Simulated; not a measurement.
# Sm2Si6Cr2, PBE: a self-consistent calculation at fixed positions

Program: an electronic-structure code (development build), plane waves with its own PAW datasets. The cell is a known structure type with other elements put in, then strained and with its atoms displaced. It was generated, and needn't be a real material.

## Input

Lengths are in Å, energies in eV and positions fractional. Keys for the starting density, mixing and convergence are left out.

```yaml
crystal:
  lattice:
    - [6.18981, -0.03588, -0.097993]
    - [-3.125978, 5.463727, 0.089854]
    - [-0.091035, 0.043829, 5.561013]
  atoms:
    - { symbol: Sm, position: [0.293151, 0.63739, 0.796605], spin: 5.0 }
    - { symbol: Sm, position: [0.670267, 0.343601, 0.238235], spin: 5.0 }
    - { symbol: Si, position: [0.207129, 0.391792, 0.248461] }
    - { symbol: Si, position: [0.797036, 0.149985, 0.722761] }
    - { symbol: Si, position: [0.603205, 0.824452, 0.214367] }
    - { symbol: Si, position: [0.826546, 0.621509, 0.78817] }
    - { symbol: Si, position: [0.214479, 0.847482, 0.2625] }
    - { symbol: Si, position: [0.355909, 0.162816, 0.709665] }
    - { symbol: Cr, position: [0.020088, 0.006688, 0.002491], spin: 3.0 }
    - { symbol: Cr, position: [0.010166, 0.035225, 0.470294], spin: 3.0 }
kpoints:
  mp_grid: { grid: [4, 4, 3], shift: [0.0, 0.0, 0.0] }
magnetization:
  spin_polarized: true
scf:
  occupations: { method: tetrahedron }
hamiltonian:
  pseudopotentials: { kind: paw }
  xc: pbe
basis:
  ecutwfc: 420
```

## Result

- Free energy: -27061.3649 eV per cell, -2706.1365 eV per atom (its zero depends on the PAW datasets)
- Valence electrons: 84
- k-points at the start of the run: 26
- Spin: collinear
- Total spin moment of the cell: about 8.7 μB

Electrons near each atom are the smooth valence density's integral over a sphere (radii in Å: Sm 1.40, Si 1.40, Cr 1.40). The spheres may overlap, only waves up to 11 Å⁻¹ are summed, and the values aren't ionic charges. The spin moments are the program's own, from other spheres that don't overlap.

| Atom | Electrons | Spin moment, μB |
|---|---|---|
| Sm 1 | 13.84 | 5.47 |
| Sm 2 | 13.77 | 5.52 |
| Si 3 | 3.42 | 0.01 |
| Si 4 | 3.28 | 0.01 |
| Si 5 | 3.32 | 0.00 |
| Si 6 | 3.19 | 0.00 |
| Si 7 | 3.39 | 0.00 |
| Si 8 | 3.34 | 0.01 |
| Cr 9 | 13.67 | -1.28 |
| Cr 10 | 13.81 | -1.16 |

Long-wave Fourier components of the smooth valence density, as its integral over the cell times exp(-iG·r), in electrons:

| h k l | d, Å | Re | Im |
|---|---|---|---|
| 0 0 1 | 5.558 | 4.88 | -3.14 |
| 0 1 0 | 5.445 | 10.4 | -3.85 |
| 1 -1 0 | 5.405 | 11.0 | 0.35 |
| 1 0 0 | 5.354 | 14.3 | -4.23 |
| 1 -1 -1 | 3.946 | 12.2 | 2.34 |
| 0 1 1 | 3.919 | -16.3 | 2.24 |
| 1 0 -1 | 3.896 | -15.8 | -3.26 |
| 0 1 -1 | 3.861 | 10.7 | 7.48 |
| 1 0 1 | 3.817 | 13.5 | -1.20 |
| 1 -1 1 | 3.808 | -15.0 | -3.20 |
| 1 -2 0 | 3.146 | 34.6 | 3.42 |
| 1 1 0 | 3.116 | 33.7 | -1.51 |
| 2 -1 0 | 3.094 | 34.6 | 1.22 |
| 0 0 2 | 2.779 | -1.91 | 5.70 |

This state isn't known to be the ground state. An open f shell has many self-consistent states, and a run often ends in a higher one.
